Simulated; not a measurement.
# Rb2Pt3Se4, a composed functional: a self-consistent calculation at fixed positions

Program: an electronic-structure code (development build), plane waves with its own PAW datasets. The cell is a known structure type with other elements put in, at an estimated volume. It was generated, and needn't be a real material.

## Input

Lengths are in Å, energies in eV and positions fractional. Keys for the starting density, mixing and convergence are left out.

```yaml
crystal:
  lattice:
    - [-3.336918, 5.66075, 0.0]
    - [3.336918, 0.0, 6.945385]
    - [3.336918, 5.66075, 0.0]
  atoms:
    - { symbol: Rb, position: [0.343, 0.686, 0.657] }
    - { symbol: Rb, position: [0.657, 0.314, 0.343] }
    - { symbol: Pt, position: [0.0, 0.0, 0.0] }
    - { symbol: Se, position: [0.29, 0.24, 0.05] }
    - { symbol: Se, position: [0.95, 0.24, 0.71] }
    - { symbol: Se, position: [0.71, 0.76, 0.95] }
    - { symbol: Se, position: [0.05, 0.76, 0.29] }
    - { symbol: Pt, position: [0.0, 0.0, 0.5] }
    - { symbol: Pt, position: [0.5, 0.0, 0.0] }
kpoints:
  mp_grid: { grid: [4, 3, 4], shift: [0.0, 0.5, 0.0] }
magnetization:
  spin_polarized: false
scf:
  occupations: { method: gaussian, width: 0.0924 }
  lower_state_search: "off"
hamiltonian:
  pseudopotentials: { kind: paw }
  xc: { exchange: b88, correlation: lyp }
basis:
  ecutwfc: 420
```

## Result

- Free energy: -66133.7146 eV per cell, -7348.1905 eV per atom (its zero depends on the PAW datasets)
- Energy extrapolated to zero smearing: -66133.7146 eV per cell
- Valence electrons: 136
- k-points at the start of the run: 17
- Spin: not polarised

Electrons near each atom are the smooth valence density's integral over a sphere (radii in Å: Rb 1.40, Pt 1.40, Se 1.40). The spheres may overlap, only waves up to 11 Å⁻¹ are summed, and the values aren't ionic charges.

| Atom | Electrons |
|---|---|
| Rb 1 | 7.45 |
| Rb 2 | 7.45 |
| Pt 3 | 16.99 |
| Se 4 | 15.10 |
| Se 5 | 15.10 |
| Se 6 | 15.10 |
| Se 7 | 15.10 |
| Pt 8 | 17.00 |
| Pt 9 | 17.00 |

Long-wave Fourier components of the smooth valence density, as its integral over the cell times exp(-iG·r), in electrons:

| h k l | d, Å | Re | Im |
|---|---|---|---|
| 0 1 0 | 6.945 | 46.8 | 0.00 |
| 1 0 1 | 5.661 | -32.1 | 0.00 |
| 0 0 1 | 5.312 | 27.4 | 0.00 |
| 0 1 1 | 5.312 | 27.4 | 0.00 |
| 1 0 0 | 5.312 | 27.4 | 0.00 |
| 1 -1 0 | 5.312 | 27.4 | 0.00 |
| 1 1 1 | 4.388 | -20.3 | 0.00 |
| 1 -1 1 | 4.388 | -20.3 | 0.00 |
| 0 1 -1 | 3.606 | 7.62 | 0.00 |
| 0 2 1 | 3.606 | 7.62 | 0.00 |
| 1 1 0 | 3.606 | 7.62 | 0.00 |
| 1 -2 0 | 3.606 | 7.62 | 0.00 |
| 0 2 0 | 3.473 | -17.1 | 0.00 |
| 1 -1 -1 | 3.337 | 43.7 | 0.00 |

This state isn't known to be the ground state.
